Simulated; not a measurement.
# B6Ni8, a composed functional: a self-consistent calculation at fixed positions

Program: an electronic-structure code (development build), plane waves with its own PAW datasets. The cell is a slab in vacuum. It was generated, and needn't be a real material.

## Input

Lengths are in Å, energies in eV and positions fractional. Keys for the starting density, mixing and convergence are left out.

```yaml
crystal:
  lattice:
    - [8.049903, 0.0, 0.0]
    - [0.665639, 3.982545, 0.0]
    - [0.0, 0.0, 20.41870551]
  atoms:
    - { symbol: B, position: [0.580259, 0.261995, 0.49929335] }
    - { symbol: B, position: [0.929315, 0.665051, 0.41628496] }
    - { symbol: B, position: [0.484201, 0.076714, 0.56524921] }
    - { symbol: B, position: [0.066006, 0.39498, 0.45091919] }
    - { symbol: Ni, position: [0.777136, 0.969237, 0.55832885] }
    - { symbol: Ni, position: [0.810474, 0.461033, 0.47171844] }
    - { symbol: Ni, position: [0.318288, 0.394356, 0.49421251] }
    - { symbol: Ni, position: [0.271957, 0.868625, 0.57996255] }
    - { symbol: B, position: [0.748122, 0.015244, 0.43666087] }
    - { symbol: B, position: [0.260549, 0.126894, 0.41829152] }
    - { symbol: Ni, position: [0.59155, 0.479779, 0.58371504] }
    - { symbol: Ni, position: [0.050162, 0.416328, 0.56981599] }
    - { symbol: Ni, position: [0.520231, 0.754484, 0.47208635] }
    - { symbol: Ni, position: [0.052586, 0.954835, 0.49972677] }
kpoints:
  mp_grid: { grid: [3, 5, 1], shift: [0.0, 0.0, 0.0] }
magnetization:
  spin_polarized: false
scf:
  occupations: { method: cold, width: 0.0376 }
  lower_state_search: "off"
hamiltonian:
  pseudopotentials: { kind: paw }
  xc:
    exchange: { pbe: { weight: 1.0, kappa: 1.26, mu: 0.2587 } }
    correlation: pbesol
efield:
  axis: 3
  dipole_correction: true
basis:
  ecutwfc: 420
```

## Result

- Free energy: -47863.9828 eV per cell, -3418.8559 eV per atom (its zero depends on the PAW datasets)
- Energy extrapolated to zero smearing: -47863.9834 eV per cell
- Valence electrons: 162
- k-points at the start of the run: 8
- Spin: not polarised

Electrons near each atom are the smooth valence density's integral over a sphere (radii in Å: B 1.15, Ni 1.38). The spheres may overlap, only waves up to 11 Å⁻¹ are summed, and the values aren't ionic charges.

| Atom | Electrons |
|---|---|
| B 1 | 3.20 |
| B 2 | 3.17 |
| B 3 | 2.87 |
| B 4 | 3.14 |
| Ni 5 | 17.51 |
| Ni 6 | 18.26 |
| Ni 7 | 17.89 |
| Ni 8 | 17.44 |
| B 9 | 2.58 |
| B 10 | 2.36 |
| Ni 11 | 17.76 |
| Ni 12 | 17.31 |
| Ni 13 | 17.72 |
| Ni 14 | 17.77 |

Long-wave Fourier components of the smooth valence density, as the integral over the cell of the density times exp(-iG·r), in electrons:

| h k l | d, Å | Re | Im |
|---|---|---|---|
| 0 0 1 | 20.419 | -151 | 20.8 |
| 0 0 2 | 10.209 | 122 | -35.3 |
| 1 0 0 | 7.940 | 0.54 | 1.95 |
| 1 0 1 | 7.400 | 1.38 | -3.12 |
| 1 0 -1 | 7.400 | -3.41 | -0.74 |
| 0 0 3 | 6.806 | -81.8 | 39.1 |
| 1 0 2 | 6.268 | -2.04 | 2.66 |
| 1 0 -2 | 6.268 | 6.48 | 0.78 |
| 1 0 3 | 5.167 | 1.72 | 0.50 |
| 1 0 -3 | 5.167 | -8.73 | -2.45 |
| 0 0 4 | 5.105 | 41.1 | -31.1 |
| 1 0 4 | 4.294 | -1.05 | -6.42 |
| 1 0 -4 | 4.294 | 9.37 | 5.08 |
| 0 0 5 | 4.084 | -8.34 | 13.4 |

This state isn't known to be the ground state. Spin polarisation was switched off, and a magnetic state may lie much lower.
